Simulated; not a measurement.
# Ta2F6, PBE: a self-consistent calculation at fixed positions

Program: an electronic-structure code (development build), plane waves with its own PAW datasets. The cell is strained, with displaced atoms. It was generated, and needn't be a real material.

## Input

Lengths are in Å, energies in eV and positions fractional. Keys for the starting density, mixing and convergence are left out.

```yaml
crystal:
  lattice:
    - [3.947254, -0.046108, -3.862099]
    - [-0.012222, 3.986085, 0.033886]
    - [3.907155, 0.021664, 3.822]
  atoms:
    - { symbol: Ta, position: [0.997343, 0.001133, 0.999328] }
    - { symbol: Ta, position: [0.502353, 0.00532, 0.499596] }
    - { symbol: F, position: [0.250773, 0.008406, 0.253077] }
    - { symbol: F, position: [0.753097, 0.010682, 0.75857] }
    - { symbol: F, position: [0.001246, 0.49862, 0.99629] }
    - { symbol: F, position: [0.491905, 0.508657, 0.499089] }
    - { symbol: F, position: [0.256844, 0.994376, 0.753315] }
    - { symbol: F, position: [0.744721, 0.002456, 0.24213] }
kpoints:
  mp_grid: { grid: [3, 5, 4], shift: [0.0, 0.0, 0.0] }
magnetization:
  spin_polarized: false
scf:
  occupations: { method: fermi_dirac }
  lower_state_search: "off"
hamiltonian:
  pseudopotentials: { kind: paw }
  xc: pbe
basis:
  ecutwfc: 420
```

## Result

- Free energy: -24715.7502 eV per cell, -3089.4688 eV per atom (its zero depends on the PAW datasets)
- Energy extrapolated to zero smearing: -24715.6669 eV per cell
- Valence electrons: 68
- k-points at the start of the run: 31
- Spin: not polarised

Electrons near each atom are the smooth valence density's integral over a sphere (radii in Å: Ta 1.40, F 0.96). The spheres may overlap, only waves up to 11 Å⁻¹ are summed, and the values aren't ionic charges.

| Atom | Electrons |
|---|---|
| Ta 1 | 12.22 |
| Ta 2 | 12.15 |
| F 3 | 6.82 |
| F 4 | 6.84 |
| F 5 | 6.81 |
| F 6 | 6.81 |
| F 7 | 6.86 |
| F 8 | 6.87 |

Long-wave Fourier components of the smooth valence density, as its integral over the cell times exp(-iG·r), in electrons:

| h k l | d, Å | Re | Im |
|---|---|---|---|
| 1 0 0 | 5.521 | -0.40 | -0.08 |
| 0 0 1 | 5.464 | 0.67 | 0.13 |
| 0 1 0 | 3.986 | 29.1 | -0.68 |
| 1 0 1 | 3.927 | 28.9 | 1.21 |
| 1 0 -1 | 3.841 | 28.6 | 0.57 |
| 1 -1 0 | 3.257 | -0.74 | 0.73 |
| 0 1 1 | 3.232 | 0.38 | -0.28 |
| 0 1 -1 | 3.208 | 0.78 | -0.08 |
| 1 1 0 | 3.206 | 0.02 | 0.37 |
| 1 -1 1 | 2.806 | 1.71 | -0.44 |
| 1 -1 -1 | 2.790 | 1.70 | 1.09 |
| 1 1 1 | 2.789 | 1.71 | 1.01 |
| 2 0 0 | 2.760 | 1.59 | 0.83 |
| 1 1 -1 | 2.742 | 1.50 | -0.38 |

This state isn't known to be the ground state.
